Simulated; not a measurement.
# CH4, PBE: a self-consistent calculation at fixed positions

Program: an electronic-structure code (development build), plane waves with its own PAW datasets. The system is an isolated atom, molecule or cluster in a periodic box.

## Input

Lengths are in Å, energies in eV and positions fractional. Keys for the starting density, mixing and convergence are left out.

```yaml
crystal:
  lattice:
    - [11.229295, 0.0, 0.0]
    - [0.0, 11.423661, 0.0]
    - [0.0, 0.0, 11.395346]
  atoms:
    - { symbol: C, position: [0.488219998, 0.510250501, 0.483492418] }
    - { symbol: H, position: [0.438294335, 0.572137118, 0.453106241] }
    - { symbol: H, position: [0.529747199, 0.535778675, 0.571073969] }
    - { symbol: H, position: [0.564731315, 0.491424992, 0.428926031] }
    - { symbol: H, position: [0.435268685, 0.427862882, 0.506940732] }
kpoints:
  mp_grid: { grid: [1, 1, 1], shift: [0.0, 0.0, 0.0] }
magnetization:
  spin_polarized: false
scf:
  occupations: { method: fixed }
  lower_state_search: "off"
hamiltonian:
  pseudopotentials: { kind: paw }
  xc: pbe
basis:
  ecutwfc: 420
```

## Result

- Free energy: -315.2586 eV per cell, -63.0517 eV per atom (its zero depends on the PAW datasets)
- Valence electrons: 8
- k-points at the start of the run: 1
- Spin: not polarised

Electrons near each atom are the smooth valence density's integral over a sphere (radii in Å: C 1.06, H 0.66). The spheres may overlap, only waves up to 11 Å⁻¹ are summed, and the values aren't ionic charges.

| Atom | Electrons |
|---|---|
| C 1 | 4.64 |
| H 2 | 1.04 |
| H 3 | 0.82 |
| H 4 | 0.88 |
| H 5 | 0.81 |

Long-wave Fourier components of the smooth valence density, as its integral over the cell times exp(-iG·r), in electrons:

| h k l | d, Å | Re | Im |
|---|---|---|---|
| 0 1 0 | 11.424 | -7.51 | 0.41 |
| 0 0 1 | 11.395 | -7.49 | -0.64 |
| 1 0 0 | 11.229 | -7.48 | -0.47 |
| 0 1 1 | 8.068 | 7.07 | 0.24 |
| 0 1 -1 | 8.068 | 6.99 | -0.97 |
| 1 1 0 | 8.008 | 7.02 | 0.00 |
| 1 -1 0 | 8.008 | 7.04 | 0.80 |
| 1 0 1 | 7.998 | 6.97 | 1.07 |
| 1 0 -1 | 7.998 | 7.03 | -0.09 |
| 1 1 1 | 6.552 | -6.58 | -0.67 |
| 1 1 -1 | 6.552 | -6.56 | 0.56 |
| 1 -1 1 | 6.552 | -6.54 | -1.25 |
| 1 -1 -1 | 6.552 | -6.65 | -0.29 |
| 0 2 0 | 5.712 | 6.22 | -0.73 |

This state isn't known to be the ground state.
